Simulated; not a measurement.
# Ba2H2Cl2, PBE: a self-consistent calculation at fixed positions

Program: an electronic-structure code (development build), plane waves with its own PAW datasets. The cell is a known structure type with other elements put in, then strained and with its atoms displaced. It was generated, and needn't be a real material.

## Input

Lengths are in Å, energies in eV and positions fractional. Keys for the starting density, mixing and convergence are left out.

```yaml
crystal:
  lattice:
    - [4.399169, 0.037408, 0.041883]
    - [0.037408, 4.444706, -0.003404]
    - [0.068166, -0.00554, 7.095771]
  atoms:
    - { symbol: Ba, position: [0.993119, 0.51669, 0.181467] }
    - { symbol: Ba, position: [0.468781, 0.995964, 0.825253] }
    - { symbol: H, position: [0.009769, 0.988979, 0.986731] }
    - { symbol: H, position: [0.534761, 0.520973, 0.003336] }
    - { symbol: Cl, position: [0.001094, 0.509308, 0.683627] }
    - { symbol: Cl, position: [0.529687, 0.947005, 0.339836] }
kpoints:
  mp_grid: { grid: [4, 4, 3], shift: [0.5, 0.5, 0.5] }
magnetization:
  spin_polarized: false
scf:
  occupations: { method: fermi_dirac }
  lower_state_search: "off"
hamiltonian:
  pseudopotentials: { kind: paw }
  xc: pbe
basis:
  ecutwfc: 420
```

## Result

- Free energy: -14098.9304 eV per cell, -2349.8217 eV per atom (its zero depends on the PAW datasets)
- Energy extrapolated to zero smearing: -14098.9304 eV per cell
- Valence electrons: 36
- k-points at the start of the run: 24
- Spin: not polarised

Electrons near each atom are the smooth valence density's integral over a sphere (radii in Å: Ba 1.40, H 0.66, Cl 1.28). The spheres may overlap, only waves up to 11 Å⁻¹ are summed, and the values aren't ionic charges.

| Atom | Electrons |
|---|---|
| Ba 1 | 7.37 |
| Ba 2 | 7.38 |
| H 3 | 0.68 |
| H 4 | 0.68 |
| Cl 5 | 6.22 |
| Cl 6 | 6.22 |

Long-wave Fourier components of the smooth valence density, as its integral over the cell times exp(-iG·r), in electrons:

| h k l | d, Å | Re | Im |
|---|---|---|---|
| 0 0 1 | 7.095 | 3.09 | 0.37 |
| 0 1 0 | 4.444 | -0.25 | 2.99 |
| 1 0 0 | 4.398 | 0.21 | 0.22 |
| 1 0 1 | 3.771 | 2.23 | -1.12 |
| 0 1 -1 | 3.769 | -1.66 | -1.37 |
| 0 1 1 | 3.763 | 1.13 | 0.42 |
| 1 0 -1 | 3.707 | -1.34 | -0.20 |
| 0 0 2 | 3.547 | -8.49 | 1.05 |
| 1 1 0 | 3.153 | -13.3 | -1.16 |
| 1 -1 0 | 3.100 | -12.4 | 0.36 |
| 1 1 1 | 2.895 | 2.14 | -0.43 |
| 1 1 -1 | 2.868 | 1.80 | -0.24 |
| 1 -1 1 | 2.856 | 3.39 | -1.89 |
| 1 -1 -1 | 2.825 | 0.18 | -0.90 |

This state isn't known to be the ground state.
